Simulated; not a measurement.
# Se, r2SCAN: a self-consistent calculation at fixed positions

Program: an electronic-structure code (development build), plane waves with its own PAW datasets. The system is an isolated atom, molecule or cluster in a periodic box.

## Input

Lengths are in Å, energies in eV and positions fractional. Keys for the starting density, mixing and convergence are left out.

```yaml
crystal:
  lattice:
    - [10.487922, 0.0, 0.0]
    - [0.0, 9.36215, 0.0]
    - [0.0, 0.0, 11.622856]
  atoms:
    - { symbol: Se, position: [0.087578, 0.051162, 0.703712] }
kpoints:
  mp_grid: { grid: [1, 1, 1], shift: [0.0, 0.0, 0.0] }
magnetization:
  spin_polarized: false
scf:
  occupations: { method: fermi_dirac }
  lower_state_search: "off"
hamiltonian:
  pseudopotentials: { kind: paw }
  xc: r2scan
basis:
  ecutwfc: 500
```

## Result

- Free energy: -5474.6285 eV per cell, -5474.6285 eV per atom (its zero depends on the PAW datasets)
- Energy extrapolated to zero smearing: -5474.4375 eV per cell
- Valence electrons: 16
- k-points at the start of the run: 1
- Spin: not polarised

Electrons near each atom are the smooth valence density's integral over a sphere (radii in Å: Se 1.40). The spheres may overlap, only waves up to 11 Å⁻¹ are summed, and the values aren't ionic charges.

| Atom | Electrons |
|---|---|
| Se 1 | 14.47 |

Long-wave Fourier components of the smooth valence density, as its integral over the cell times exp(-iG·r), in electrons:

| h k l | d, Å | Re | Im |
|---|---|---|---|
| 0 0 1 | 11.623 | -4.44 | 14.8 |
| 1 0 0 | 10.488 | 13.1 | -8.04 |
| 0 1 0 | 9.362 | 14.4 | -4.81 |
| 1 0 1 | 7.787 | 3.82 | 14.4 |
| 1 0 -1 | 7.787 | -11.1 | -9.94 |
| 0 1 1 | 7.291 | 0.45 | 14.8 |
| 0 1 -1 | 7.291 | -8.48 | -12.1 |
| 1 1 0 | 6.984 | 9.43 | -11.2 |
| 1 -1 0 | 6.984 | 14.3 | -3.32 |
| 1 1 1 | 5.987 | 7.81 | 11.9 |
| 1 1 -1 | 5.987 | -13.1 | -5.65 |
| 1 -1 1 | 5.987 | -0.88 | 14.2 |
| 1 -1 -1 | 5.987 | -7.07 | -12.3 |
| 0 0 2 | 5.811 | -11.8 | -7.77 |

This state isn't known to be the ground state.
